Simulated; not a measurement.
# Cr2O4, r2SCAN: a self-consistent calculation at fixed positions

Program: an electronic-structure code (development build), plane waves with its own PAW datasets. The cell is a known structure type with other elements put in, at an estimated volume. It was generated, and needn't be a real material.

## Input

Lengths are in Å, energies in eV and positions fractional. Keys for the starting density, mixing and convergence are left out.

```yaml
crystal:
  lattice:
    - [4.39429844, 0.0, 0.0]
    - [0.0, 4.39429844, 0.0]
    - [0.0, 0.0, 2.88859945]
  atoms:
    - { symbol: Cr, position: [0.0, 0.0, 0.0], spin: 2.0 }
    - { symbol: Cr, position: [0.5, 0.5, 0.5], spin: 2.0 }
    - { symbol: O, position: [0.304, 0.304, 0.0] }
    - { symbol: O, position: [0.696, 0.696, 0.0] }
    - { symbol: O, position: [0.804, 0.196, 0.5] }
    - { symbol: O, position: [0.196, 0.804, 0.5] }
kpoints:
  mp_grid: { grid: [4, 4, 6], shift: [0.0, 0.0, 0.0] }
magnetization:
  spin_polarized: true
scf:
  occupations: { method: gaussian, width: 0.0249 }
hamiltonian:
  pseudopotentials: { kind: paw }
  xc: r2scan
basis:
  ecutwfc: 500
```

## Result

- Free energy: -9042.4506 eV per cell, -1507.0751 eV per atom (its zero depends on the PAW datasets)
- Energy extrapolated to zero smearing: -9042.4502 eV per cell
- Valence electrons: 52
- k-points at the start of the run: 24
- Spin: collinear
- Total spin moment of the cell: about 4.0 μB

Electrons near each atom are the smooth valence density's integral over a sphere (radii in Å: Cr 1.40, O 0.95). The spheres may overlap, only waves up to 11 Å⁻¹ are summed, and the values aren't ionic charges. The spin moments are the program's own, from other spheres that don't overlap.

| Atom | Electrons | Spin moment, μB |
|---|---|---|
| Cr 1 | 14.83 | 1.83 |
| Cr 2 | 14.83 | 1.83 |
| O 3 | 5.79 | -0.11 |
| O 4 | 5.79 | -0.11 |
| O 5 | 5.79 | -0.11 |
| O 6 | 5.79 | -0.11 |

Long-wave Fourier components of the smooth valence density, as its integral over the cell times exp(-iG·r), in electrons:

| h k l | d, Å | Re | Im |
|---|---|---|---|
| 1 1 0 | 3.107 | 20.8 | 0.00 |
| 1 -1 0 | 3.107 | 20.8 | 0.00 |
| 0 1 1 | 2.414 | 10.6 | 0.00 |
| 0 1 -1 | 2.414 | 10.6 | 0.00 |
| 1 0 1 | 2.414 | 10.6 | 0.00 |
| 1 0 -1 | 2.414 | 10.6 | 0.00 |
| 0 2 0 | 2.197 | 3.87 | 0.00 |
| 2 0 0 | 2.197 | 3.87 | 0.00 |
| 1 1 1 | 2.116 | -11.6 | 0.00 |
| 1 1 -1 | 2.116 | -11.6 | 0.00 |
| 1 -1 1 | 2.116 | 11.6 | 0.00 |
| 1 -1 -1 | 2.116 | 11.6 | 0.00 |
| 1 2 0 | 1.965 | 7.08 | 0.00 |
| 1 -2 0 | 1.965 | -7.08 | 0.00 |

This state isn't known to be the ground state.
